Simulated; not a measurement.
# Cs2Gd2Mn2Se6, PBE: a self-consistent calculation at fixed positions

Program: an electronic-structure code (development build), plane waves with its own PAW datasets. The cell matches entry 4327364 of the Crystallography Open Database, at 1.039 times its volume per atom.

## Input

Lengths are in Å, energies in eV and positions fractional. Keys for the starting density, mixing and convergence are left out.

```yaml
crystal:
  lattice:
    - [4.289459, 0.0, 0.0]
    - [2.14473, -7.980895, 0.0]
    - [0.0, 0.0, -11.279895]
  atoms:
    - { symbol: Cs, position: [0.73992, 0.52016, 0.75] }
    - { symbol: Cs, position: [0.26008, 0.47984, 0.25] }
    - { symbol: Gd, position: [0.0, 0.0, 0.0] }
    - { symbol: Gd, position: [0.0, 0.0, 0.5] }
    - { symbol: Mn, position: [0.45994, 0.08012, 0.75] }
    - { symbol: Mn, position: [0.54006, 0.91988, 0.25] }
    - { symbol: Se, position: [0.38003, 0.23994, 0.94435] }
    - { symbol: Se, position: [0.61997, 0.76006, 0.44435] }
    - { symbol: Se, position: [0.61997, 0.76006, 0.05565] }
    - { symbol: Se, position: [0.38003, 0.23994, 0.55565] }
    - { symbol: Se, position: [0.0541, 0.8918, 0.75] }
    - { symbol: Se, position: [0.9459, 0.1082, 0.25] }
kpoints:
  mp_grid: { grid: [4, 3, 2], shift: [0.5, 0.5, 0.5] }
magnetization:
  spin_polarized: false
scf:
  occupations: { method: fermi_dirac }
  lower_state_search: "off"
hamiltonian:
  pseudopotentials: { kind: paw }
  xc: pbe
basis:
  ecutwfc: 420
```

## Result

- Free energy: -70615.7651 eV per cell, -5884.6471 eV per atom (its zero depends on the PAW datasets)
- Energy extrapolated to zero smearing: -70614.7557 eV per cell
- Valence electrons: 180
- k-points at the start of the run: 6
- Spin: not polarised

Electrons near each atom are the smooth valence density's integral over a sphere (radii in Å: Cs 1.40, Gd 1.40, Mn 1.40, Se 1.40). The spheres may overlap, only waves up to 11 Å⁻¹ are summed, and the values aren't ionic charges.

| Atom | Electrons |
|---|---|
| Cs 1 | 6.70 |
| Cs 2 | 6.70 |
| Gd 3 | 15.77 |
| Gd 4 | 15.77 |
| Mn 5 | 14.16 |
| Mn 6 | 14.16 |
| Se 7 | 15.01 |
| Se 8 | 15.01 |
| Se 9 | 15.01 |
| Se 10 | 15.01 |
| Se 11 | 15.01 |
| Se 12 | 15.01 |

Long-wave Fourier components of the smooth valence density, as its integral over the cell times exp(-iG·r), in electrons:

| h k l | d, Å | Re | Im |
|---|---|---|---|
| 0 1 0 | 7.981 | 69.8 | 0.00 |
| 0 1 1 | 6.515 | 13.2 | 0.00 |
| 0 1 -1 | 6.515 | -13.2 | 0.00 |
| 0 0 2 | 5.640 | 6.00 | 0.00 |
| 0 1 2 | 4.606 | -2.02 | 0.00 |
| 0 1 -2 | 4.606 | -2.02 | 0.00 |
| 1 0 0 | 4.143 | -11.4 | 0.00 |
| 1 1 0 | 4.143 | -11.4 | 0.00 |
| 0 2 0 | 3.990 | 2.16 | 0.00 |
| 1 0 1 | 3.889 | 17.0 | 0.00 |
| 1 0 -1 | 3.889 | -17.0 | 0.00 |
| 1 1 1 | 3.889 | -17.0 | 0.00 |
| 1 1 -1 | 3.889 | 17.0 | 0.00 |
| 0 2 1 | 3.762 | -0.31 | 0.00 |

This state isn't known to be the ground state.
